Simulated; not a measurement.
# Rb2NaCrF6, PBE +U: a self-consistent calculation at fixed positions

Program: an electronic-structure code (development build), plane waves with its own PAW datasets. The cell is strained, with displaced atoms. It was generated, and needn't be a real material.

## Input

Lengths are in Å, energies in eV and positions fractional. Keys for the starting density, mixing and convergence are left out.

```yaml
crystal:
  lattice:
    - [-0.056549, 4.138228, 4.144872]
    - [4.038328, 0.020155, 4.068169]
    - [4.121905, 4.145101, -0.063422]
  atoms:
    - { symbol: Rb, position: [0.248899, 0.247275, 0.246463] }
    - { symbol: Rb, position: [0.738729, 0.756381, 0.75047] }
    - { symbol: Na, position: [0.504772, 0.502078, 0.493868] }
    - { symbol: Cr, position: [0.005871, 0.004477, 0.996201] }
    - { symbol: F, position: [0.781016, 0.224315, 0.22821] }
    - { symbol: F, position: [0.227204, 0.768226, 0.233512] }
    - { symbol: F, position: [0.242065, 0.769357, 0.773256] }
    - { symbol: F, position: [0.759957, 0.227955, 0.766616] }
    - { symbol: F, position: [0.220081, 0.23978, 0.76055] }
    - { symbol: F, position: [0.774274, 0.755798, 0.246237] }
kpoints:
  mp_grid: { grid: [4, 4, 4], shift: [0.5, 0.5, 0.5] }
magnetization:
  spin_polarized: true
scf:
  occupations: { method: fermi_dirac }
hamiltonian:
  pseudopotentials: { kind: paw }
  xc: pbe
  hubbard: { projectors: atomic, sites: [{ species: Cr, l: d, u_eff: 6.33 }] }
basis:
  ecutwfc: 420
```

## Result

- Free energy: -16255.7799 eV per cell, -1625.5780 eV per atom (its zero depends on the PAW datasets)
- Energy extrapolated to zero smearing: -16255.7799 eV per cell
- Valence electrons: 83
- k-points at the start of the run: 32
- Spin: collinear
- Total spin moment of the cell: about 3.0 μB

Electrons near each atom are the smooth valence density's integral over a sphere (radii in Å: Rb 1.40, Na 1.40, Cr 1.40, F 0.96). The spheres may overlap, only waves up to 11 Å⁻¹ are summed, and the values aren't ionic charges. The spin moments are the program's own, from other spheres that don't overlap.

| Atom | Electrons | Spin moment, μB |
|---|---|---|
| Rb 1 | 7.50 | 0.00 |
| Rb 2 | 7.50 | 0.00 |
| Na 3 | 8.57 | 0.00 |
| Cr 4 | 14.40 | 2.39 |
| F 5 | 6.77 | -0.01 |
| F 6 | 6.75 | -0.01 |
| F 7 | 6.76 | -0.01 |
| F 8 | 6.74 | -0.01 |
| F 9 | 6.76 | -0.01 |
| F 10 | 6.74 | -0.01 |

Eigenvalues of the Hubbard occupation matrices (spin up; spin down):

- Cr 4 3d: 0.41 0.43 0.98 0.98 0.99; 0.14 0.14 0.15 0.33 0.35

Long-wave Fourier components of the smooth valence density, as the integral over the cell of the density times exp(-iG·r), in electrons:

| h k l | d, Å | Re | Im |
|---|---|---|---|
| 0 0 1 | 4.823 | 7.61 | -0.05 |
| 1 0 0 | 4.812 | 8.38 | -0.19 |
| 1 1 1 | 4.725 | 8.87 | -0.43 |
| 0 1 0 | 4.694 | 8.08 | -0.14 |
| 1 1 0 | 4.136 | 19.4 | -1.73 |
| 1 0 1 | 4.131 | 19.3 | -2.14 |
| 0 1 1 | 4.106 | 19.7 | 0.03 |
| 1 0 -1 | 2.965 | 13.6 | -0.03 |
| 2 1 1 | 2.928 | 13.6 | -3.02 |
| 1 1 2 | 2.922 | 13.4 | 0.41 |
| 0 1 -1 | 2.918 | 13.1 | -1.23 |
| 1 -1 0 | 2.903 | 13.3 | 0.92 |
| 1 2 1 | 2.866 | 13.3 | 0.28 |
| 2 1 0 | 2.517 | 0.22 | -0.62 |

This state isn't known to be the ground state.
